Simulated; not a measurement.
# RuCl2, r2SCAN: a self-consistent calculation at fixed positions

Program: an electronic-structure code (development build), plane waves with its own PAW datasets. The cell is a known structure type with other elements put in, at an estimated volume. It was generated, and needn't be a real material.

## Input

Lengths are in Å, energies in eV and positions fractional. Keys for the starting density, mixing and convergence are left out.

```yaml
crystal:
  lattice:
    - [3.613882, 0.0, 0.0]
    - [-1.806941, 3.129719, 0.0]
    - [-1.806941, 1.04324, 5.933966]
  atoms:
    - { symbol: Ru, position: [0.0, 0.0, 0.0] }
    - { symbol: Cl, position: [0.255, 0.745, 0.765] }
    - { symbol: Cl, position: [0.745, 0.255, 0.235] }
kpoints:
  mp_grid: { grid: [6, 6, 3], shift: [0.5, 0.5, 0.0] }
magnetization:
  spin_polarized: false
scf:
  occupations: { method: fermi_dirac }
  lower_state_search: "off"
hamiltonian:
  pseudopotentials: { kind: paw }
  xc: r2scan
basis:
  ecutwfc: 500
```

## Result

- Free energy: -8059.1866 eV per cell, -2686.3955 eV per atom (its zero depends on the PAW datasets)
- Energy extrapolated to zero smearing: -8059.1860 eV per cell
- Valence electrons: 30
- k-points at the start of the run: 33
- Spin: not polarised

Electrons near each atom are the smooth valence density's integral over a sphere (radii in Å: Ru 1.40, Cl 1.28). The spheres may overlap, only waves up to 11 Å⁻¹ are summed, and the values aren't ionic charges.

| Atom | Electrons |
|---|---|
| Ru 1 | 14.87 |
| Cl 2 | 6.23 |
| Cl 3 | 6.23 |

Long-wave Fourier components of the smooth valence density, as its integral over the cell times exp(-iG·r), in electrons:

| h k l | d, Å | Re | Im |
|---|---|---|---|
| 0 0 1 | 5.934 | 14.9 | 0.00 |
| 0 1 0 | 3.082 | 9.64 | 0.00 |
| 1 0 0 | 3.082 | 9.64 | 0.00 |
| 1 -1 -1 | 3.082 | 9.64 | 0.00 |
| 0 0 2 | 2.967 | 2.93 | 0.00 |
| 0 1 1 | 2.953 | 2.75 | 0.00 |
| 1 0 -1 | 2.953 | 2.75 | 0.00 |
| 1 -1 0 | 2.953 | 2.75 | 0.00 |
| 1 0 1 | 2.560 | 13.4 | 0.00 |
| 1 -1 -2 | 2.560 | 13.4 | 0.00 |
| 0 1 -1 | 2.560 | 13.4 | 0.00 |
| 0 1 2 | 2.351 | 6.69 | 0.00 |
| 1 0 -2 | 2.351 | 6.69 | 0.00 |
| 1 -1 1 | 2.351 | 6.69 | 0.00 |

This state isn't known to be the ground state.
